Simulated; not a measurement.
# OH2, PBE: a self-consistent calculation at fixed positions

Program: an electronic-structure code (development build), plane waves with its own PAW datasets. The system is an isolated atom, molecule or cluster in a periodic box.

## Input

Lengths are in Å, energies in eV and positions fractional. Keys for the starting density, mixing and convergence are left out.

```yaml
crystal:
  lattice:
    - [11.024736, 0.0, 0.0]
    - [0.0, 11.899835, 0.0]
    - [0.0, 0.0, 11.028479]
  atoms:
    - { symbol: O, position: [0.523738658, 0.498494441, 0.50394726] }
    - { symbol: H, position: [0.476261342, 0.558762316, 0.523900288] }
    - { symbol: H, position: [0.477152964, 0.441237684, 0.476099712] }
kpoints:
  mp_grid: { grid: [1, 1, 1], shift: [0.0, 0.0, 0.0] }
magnetization:
  spin_polarized: false
scf:
  occupations: { method: fermi_dirac }
  lower_state_search: "off"
hamiltonian:
  pseudopotentials: { kind: paw }
  xc: pbe
basis:
  ecutwfc: 420
```

## Result

- Free energy: -599.0275 eV per cell, -199.6758 eV per atom (its zero depends on the PAW datasets)
- Energy extrapolated to zero smearing: -599.0275 eV per cell
- Valence electrons: 8
- k-points at the start of the run: 1
- Spin: not polarised

Electrons near each atom are the smooth valence density's integral over a sphere (radii in Å: O 0.95, H 0.66). The spheres may overlap, only waves up to 11 Å⁻¹ are summed, and the values aren't ionic charges.

| Atom | Electrons |
|---|---|
| O 1 | 6.07 |
| H 2 | 1.20 |
| H 3 | 1.22 |

Long-wave Fourier components of the smooth valence density, as its integral over the cell times exp(-iG·r), in electrons:

| h k l | d, Å | Re | Im |
|---|---|---|---|
| 0 1 0 | 11.900 | -7.73 | -0.06 |
| 0 0 1 | 11.028 | -7.74 | 0.16 |
| 1 0 0 | 11.025 | -7.68 | 0.77 |
| 0 1 1 | 8.089 | 7.44 | -0.10 |
| 0 1 -1 | 8.089 | 7.52 | 0.21 |
| 1 1 0 | 8.087 | 7.43 | -0.71 |
| 1 -1 0 | 8.087 | 7.41 | -0.82 |
| 1 0 1 | 7.797 | 7.41 | -0.91 |
| 1 0 -1 | 7.797 | 7.45 | -0.60 |
| 1 1 1 | 6.522 | -7.14 | 0.85 |
| 1 1 -1 | 6.522 | -7.25 | 0.53 |
| 1 -1 1 | 6.522 | -7.20 | 0.94 |
| 1 -1 -1 | 6.522 | -7.16 | 0.66 |
| 0 2 0 | 5.950 | 6.99 | 0.11 |

This state isn't known to be the ground state.
